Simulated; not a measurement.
# ClCd, PBE0: a self-consistent calculation at fixed positions

Program: an electronic-structure code (development build), plane waves with its own PAW datasets. The cell is a known structure type with other elements put in, at an estimated volume. It was generated, and needn't be a real material.

## Input

Lengths are in Å, energies in eV and positions fractional. Keys for the starting density, mixing and convergence are left out.

```yaml
crystal:
  lattice:
    - [0.0, 2.966384, 2.966384]
    - [2.966384, 0.0, 2.966384]
    - [2.966384, 2.966384, 0.0]
  atoms:
    - { symbol: Cl, position: [0.5, 0.5, 0.5] }
    - { symbol: Cd, position: [0.0, 0.0, 0.0] }
kpoints:
  mp_grid: { grid: [3, 3, 3], shift: [0, 0, 0] }
magnetization:
  spin_polarized: false
scf:
  occupations: { method: fermi_dirac }
hamiltonian:
  pseudopotentials: { kind: paw }
  xc: pbe0
basis:
  ecutwfc: 420
```

## Result

The hybrid ran on the mesh above. Its free energy and density were then corrected to a 5×5×5 mesh, by adding the change that a PBE run showed between the two meshes.

- Free energy: -9338.4531 eV per cell, -4669.2266 eV per atom (its zero depends on the PAW datasets)
- Valence electrons: 27
- k-points at the start of the run: 4
- Spin: not polarised

Electrons near each atom are the smooth valence density's integral over a sphere (radii in Å: Cl 1.28, Cd 1.40). The spheres may overlap, only waves up to 11 Å⁻¹ are summed, and the values aren't ionic charges.

| Atom | Electrons |
|---|---|
| Cl 1 | 6.16 |
| Cd 2 | 18.48 |

Long-wave Fourier components of the smooth valence density, as its integral over the cell times exp(-iG·r), in electrons:

| h k l | d, Å | Re | Im |
|---|---|---|---|
| 0 0 1 | 3.425 | 10.4 | 0.00 |
| 0 1 0 | 3.425 | 10.4 | 0.00 |
| 1 0 0 | 3.425 | 10.4 | 0.00 |
| 1 1 1 | 3.425 | 10.4 | 0.00 |
| 0 1 1 | 2.966 | 16.8 | 0.00 |
| 1 0 1 | 2.966 | 16.8 | 0.00 |
| 1 1 0 | 2.966 | 16.8 | 0.00 |
| 0 1 -1 | 2.098 | 11.5 | 0.00 |
| 1 0 -1 | 2.098 | 11.5 | 0.00 |
| 1 1 2 | 2.098 | 11.5 | 0.00 |
| 1 -1 0 | 2.098 | 11.5 | 0.00 |
| 1 2 1 | 2.098 | 11.5 | 0.00 |
| 2 1 1 | 2.098 | 11.5 | 0.00 |
| 1 1 -1 | 1.789 | 7.19 | 0.00 |

This state isn't known to be the ground state.
